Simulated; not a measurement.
# PrLi5Ge4, PBE: a self-consistent calculation at fixed positions

Program: an electronic-structure code (development build), plane waves with its own PAW datasets. The cell is a known structure type with other elements put in, at an estimated volume. It was generated, and needn't be a real material.

## Input

Lengths are in Å, energies in eV and positions fractional. Keys for the starting density, mixing and convergence are left out.

```yaml
crystal:
  lattice:
    - [4.55413531, 0.0, 0.0]
    - [-2.27706715, 3.94399769, 0.0]
    - [-2.27706715, 1.3146659, 10.22343389]
  atoms:
    - { symbol: Pr, position: [0.499, 0.501, 0.497] }
    - { symbol: Li, position: [0.591, 0.409, 0.773] }
    - { symbol: Li, position: [0.939, 0.061, 0.817] }
    - { symbol: Ge, position: [0.7673, 0.2327, 0.3019] }
    - { symbol: Ge, position: [0.6785, 0.3215, 0.0355] }
    - { symbol: Li, position: [0.855, 0.145, 0.565] }
    - { symbol: Ge, position: [0.2213, 0.7787, 0.6639] }
    - { symbol: Li, position: [0.06, 0.94, 0.18] }
    - { symbol: Ge, position: [0.3137, 0.6863, 0.9411] }
    - { symbol: Li, position: [0.138, 0.862, 0.414] }
kpoints:
  mp_grid: { grid: [5, 5, 2], shift: [0.5, 0.5, 0.0] }
magnetization:
  spin_polarized: true
scf:
  occupations: { method: fermi_dirac }
hamiltonian:
  pseudopotentials: { kind: paw }
  xc: pbe
basis:
  ecutwfc: 420
```

## Result

- Free energy: -25139.6534 eV per cell, -2513.9653 eV per atom (its zero depends on the PAW datasets)
- Energy extrapolated to zero smearing: -25139.5207 eV per cell
- Valence electrons: 84
- k-points at the start of the run: 18
- Spin: collinear
- Total spin moment of the cell: about 2.4 μB

Electrons near each atom are the smooth valence density's integral over a sphere (radii in Å: Pr 1.40, Li 1.40, Ge 1.40). The spheres may overlap, only waves up to 11 Å⁻¹ are summed, and the values aren't ionic charges. The spin moments are the program's own, from other spheres that don't overlap.

| Atom | Electrons | Spin moment, μB |
|---|---|---|
| Pr 1 | 10.63 | 2.13 |
| Li 2 | 2.78 | 0.01 |
| Li 3 | 2.57 | 0.00 |
| Ge 4 | 12.77 | -0.03 |
| Ge 5 | 12.68 | 0.00 |
| Li 6 | 3.02 | 0.04 |
| Ge 7 | 12.90 | -0.02 |
| Li 8 | 2.52 | -0.01 |
| Ge 9 | 12.67 | 0.00 |
| Li 10 | 3.04 | 0.02 |

Long-wave Fourier components of the smooth valence density, as its integral over the cell times exp(-iG·r), in electrons:

| h k l | d, Å | Re | Im |
|---|---|---|---|
| 0 0 1 | 10.223 | 0.16 | 2.90 |
| 0 0 2 | 5.112 | 11.2 | 0.94 |
| 0 1 0 | 3.912 | -8.69 | -1.02 |
| 1 0 0 | 3.912 | -8.69 | 1.02 |
| 1 -1 -1 | 3.912 | -8.69 | -1.03 |
| 0 1 1 | 3.820 | -24.8 | -4.05 |
| 1 0 -1 | 3.820 | -24.8 | 4.05 |
| 1 -1 0 | 3.820 | -24.9 | -4.05 |
| 0 1 -1 | 3.507 | 16.7 | -0.60 |
| 1 0 1 | 3.507 | 16.7 | 0.60 |
| 1 -1 -2 | 3.507 | 16.7 | -0.60 |
| 0 0 3 | 3.408 | 20.0 | 6.89 |
| 1 0 -2 | 3.317 | -10.6 | -0.52 |
| 0 1 2 | 3.317 | -10.6 | 0.52 |

This state isn't known to be the ground state. An open f shell has many self-consistent states, and a run often ends in a higher one.
